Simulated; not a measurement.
# Ca2C, r2SCAN: a self-consistent calculation at fixed positions

Program: an electronic-structure code (development build), plane waves with its own PAW datasets. The cell is a known structure type with other elements put in, then strained and with its atoms displaced. It was generated, and needn't be a real material.

## Input

Lengths are in Å, energies in eV and positions fractional. Keys for the starting density, mixing and convergence are left out.

```yaml
crystal:
  lattice:
    - [-0.020625, 2.972114, 3.007404]
    - [2.953632, -0.019975, 3.006754]
    - [2.945221, 2.963052, -0.011564]
  atoms:
    - { symbol: Ca, position: [0.256645, 0.248963, 0.237374] }
    - { symbol: Ca, position: [0.749391, 0.755023, 0.743622] }
    - { symbol: C, position: [0.009069, 0.000237, 0.998209] }
kpoints:
  mp_grid: { grid: [5, 5, 5], shift: [0.0, 0.5, 0.0] }
magnetization:
  spin_polarized: false
scf:
  occupations: { method: gaussian, width: 0.1826 }
  lower_state_search: "off"
hamiltonian:
  pseudopotentials: { kind: paw }
  xc: r2scan
basis:
  ecutwfc: 500
```

## Result

- Free energy: -3894.0804 eV per cell, -1298.0268 eV per atom (its zero depends on the PAW datasets)
- Energy extrapolated to zero smearing: -3894.0790 eV per cell
- Valence electrons: 24
- k-points at the start of the run: 63
- Spin: not polarised

Electrons near each atom are the smooth valence density's integral over a sphere (radii in Å: Ca 1.40, C 1.06). The spheres may overlap, only waves up to 11 Å⁻¹ are summed, and the values aren't ionic charges.

| Atom | Electrons |
|---|---|
| Ca 1 | 8.70 |
| Ca 2 | 8.70 |
| C 3 | 3.63 |

Long-wave Fourier components of the smooth valence density, as its integral over the cell times exp(-iG·r), in electrons:

| h k l | d, Å | Re | Im |
|---|---|---|---|
| 1 0 0 | 3.457 | 2.71 | -0.17 |
| 0 1 0 | 3.455 | 3.24 | -0.01 |
| 0 0 1 | 3.442 | 3.24 | 0.04 |
| 1 1 1 | 3.425 | 2.78 | -0.16 |
| 1 1 0 | 3.013 | -8.80 | 0.21 |
| 1 0 1 | 2.977 | -8.72 | -0.56 |
| 0 1 1 | 2.960 | -8.68 | -0.50 |
| 0 1 -1 | 2.122 | 9.09 | -0.58 |
| 1 0 -1 | 2.116 | 9.03 | -0.70 |
| 2 1 1 | 2.114 | 9.03 | -0.07 |
| 1 -1 0 | 2.109 | 9.01 | -0.12 |
| 1 2 1 | 2.107 | 8.99 | 0.06 |
| 1 1 2 | 2.089 | 8.84 | 0.62 |
| 1 1 -1 | 1.814 | 0.58 | -0.03 |

This state isn't known to be the ground state.
